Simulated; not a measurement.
# Cr4O6, r2SCAN +U: a self-consistent calculation at fixed positions

Program: an electronic-structure code (development build), plane waves with its own PAW datasets. The cell is strained, with displaced atoms. It was generated, and needn't be a real material.

## Input

Lengths are in Å, energies in eV and positions fractional. Keys for the starting density, mixing and convergence are left out.

```yaml
crystal:
  lattice:
    - [5.32985739, 0.13516946, -0.00602049]
    - [3.16780094, 4.3428556, -0.16225789]
    - [3.09284386, 1.48438444, 4.06670494]
  atoms:
    - { symbol: Cr, position: [0.11039445, 0.0997225, 0.08429541], spin: 3.0 }
    - { symbol: Cr, position: [0.40795403, 0.38605899, 0.41118609], spin: 3.0 }
    - { symbol: Cr, position: [0.91196463, 0.88922989, 0.88358827], spin: 3.0 }
    - { symbol: Cr, position: [0.58370924, 0.60786439, 0.58759433], spin: 3.0 }
    - { symbol: O, position: [0.70403352, 0.8077139, 0.23924628] }
    - { symbol: O, position: [0.25416639, 0.70192242, 0.79968703] }
    - { symbol: O, position: [0.79252478, 0.26626399, 0.69675177] }
    - { symbol: O, position: [0.29393124, 0.19613821, 0.7694382] }
    - { symbol: O, position: [0.73032054, 0.31138686, 0.21008939] }
    - { symbol: O, position: [0.19805571, 0.74535372, 0.31268802] }
kpoints:
  mp_grid: { grid: [5, 5, 5], shift: [0.5, 0.5, 0.5] }
magnetization:
  spin_polarized: true
scf:
  occupations: { method: fermi_dirac }
hamiltonian:
  pseudopotentials: { kind: paw }
  xc: r2scan
  hubbard:
    projectors: all-electron-ortho-atomic
    sites: [{ species: Cr, l: d, u_eff: 2.81 }]
basis:
  ecutwfc: 500
```

## Result

- Free energy: -16897.3138 eV per cell, -1689.7314 eV per atom (its zero depends on the PAW datasets)
- Energy extrapolated to zero smearing: -16897.2984 eV per cell
- Valence electrons: 92
- k-points at the start of the run: 63
- Spin: collinear
- Total spin moment of the cell: about 0.0 μB

Electrons near each atom are the smooth valence density's integral over a sphere (radii in Å: Cr 1.40, O 0.95). The spheres may overlap, only waves up to 11 Å⁻¹ are summed, and the values aren't ionic charges. The spin moments are the program's own, from other spheres that don't overlap.

| Atom | Electrons | Spin moment, μB |
|---|---|---|
| Cr 1 | 18.99 | -1.05 |
| Cr 2 | 19.37 | 0.98 |
| Cr 3 | 18.79 | 1.09 |
| Cr 4 | 19.56 | -1.01 |
| O 5 | 6.45 | 0.00 |
| O 6 | 7.32 | 0.00 |
| O 7 | 6.48 | 0.00 |
| O 8 | 6.92 | 0.01 |
| O 9 | 7.03 | -0.01 |
| O 10 | 6.40 | 0.01 |

Long-wave Fourier components of the smooth valence density, as its integral over the cell times exp(-iG·r), in electrons:

| h k l | d, Å | Re | Im |
|---|---|---|---|
| 1 1 1 | 4.533 | -2.60 | -0.22 |
| 0 0 1 | 4.120 | -0.91 | 1.64 |
| 0 1 0 | 4.080 | -0.13 | 0.44 |
| 1 0 0 | 3.903 | -1.50 | -1.63 |
| 1 1 0 | 3.723 | 21.7 | 0.15 |
| 1 0 1 | 3.609 | 24.4 | 0.46 |
| 0 1 1 | 3.443 | 21.1 | 0.58 |
| 1 2 1 | 2.666 | -35.8 | -2.09 |
| 1 1 2 | 2.644 | -33.6 | -2.51 |
| 2 1 1 | 2.633 | -33.8 | -0.36 |
| 0 1 -1 | 2.551 | 25.6 | -0.97 |
| 1 0 -1 | 2.409 | 23.2 | -2.83 |
| 1 -1 0 | 2.362 | 23.5 | -2.51 |
| 2 2 1 | 2.339 | 0.33 | 0.93 |

This state isn't known to be the ground state.
